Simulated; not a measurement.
# Na4Ag2Sb2, a composed functional: a self-consistent calculation at fixed positions

Program: an electronic-structure code (development build), plane waves with its own PAW datasets. The cell is disordered. It was generated, and needn't be a real material.

## Input

Lengths are in Å, energies in eV and positions fractional. Keys for the starting density, mixing and convergence are left out.

```yaml
crystal:
  lattice:
    - [4.794096, 0.417619, -0.123544]
    - [-1.519187, 6.358054, -0.425393]
    - [-0.060555, 0.788538, 7.531445]
  atoms:
    - { symbol: Na, position: [0.772139, 0.450788, 0.192165] }
    - { symbol: Na, position: [0.092365, 0.968712, 0.740561] }
    - { symbol: Na, position: [0.206214, 0.150479, 0.127348] }
    - { symbol: Na, position: [0.60009, 0.059378, 0.46623] }
    - { symbol: Ag, position: [0.646932, 0.872836, 0.103763] }
    - { symbol: Ag, position: [0.185867, 0.474736, 0.503372] }
    - { symbol: Sb, position: [0.540226, 0.675204, 0.772899] }
    - { symbol: Sb, position: [0.647622, 0.251982, 0.830858] }
kpoints:
  mp_grid: { grid: [4, 3, 3], shift: [0.5, 0.0, 0.0] }
magnetization:
  spin_polarized: false
scf:
  occupations: { method: fermi_dirac, width: 0.0735 }
  lower_state_search: "off"
hamiltonian:
  pseudopotentials: { kind: paw }
  xc: { exchange: r2scan, correlation: pbe }
basis:
  ecutwfc: 500
```

## Result

- Free energy: -34158.2729 eV per cell, -4269.7841 eV per atom (its zero depends on the PAW datasets)
- Energy extrapolated to zero smearing: -34158.2503 eV per cell
- Valence electrons: 104
- k-points at the start of the run: 18
- Spin: not polarised

Electrons near each atom are the smooth valence density's integral over a sphere (radii in Å: Na 1.40, Ag 1.40, Sb 1.40). The spheres may overlap, only waves up to 11 Å⁻¹ are summed, and the values aren't ionic charges.

| Atom | Electrons |
|---|---|
| Na 1 | 8.25 |
| Na 2 | 8.30 |
| Na 3 | 8.27 |
| Na 4 | 8.25 |
| Ag 5 | 17.97 |
| Ag 6 | 17.89 |
| Sb 7 | 13.05 |
| Sb 8 | 13.07 |

Long-wave Fourier components of the smooth valence density, as the integral over the cell of the density times exp(-iG·r), in electrons:

| h k l | d, Å | Re | Im |
|---|---|---|---|
| 0 0 1 | 7.566 | 5.10 | 7.89 |
| 0 1 0 | 6.478 | 1.45 | -2.32 |
| 0 1 1 | 5.008 | 15.4 | 1.91 |
| 0 1 -1 | 4.837 | 18.8 | 7.74 |
| 1 0 0 | 4.762 | -18.6 | 11.0 |
| 1 -1 0 | 4.132 | -1.04 | 18.8 |
| 1 0 -1 | 4.065 | -14.5 | 27.3 |
| 1 0 1 | 3.996 | -6.68 | 16.0 |
| 0 0 2 | 3.783 | -3.47 | -12.5 |
| 1 -1 -1 | 3.687 | 8.25 | -12.9 |
| 1 1 0 | 3.597 | -11.8 | 0.70 |
| 1 -1 1 | 3.568 | 15.8 | -7.25 |
| 0 1 2 | 3.318 | 6.38 | -12.5 |
| 1 1 1 | 3.255 | -0.09 | 5.33 |

This state isn't known to be the ground state.
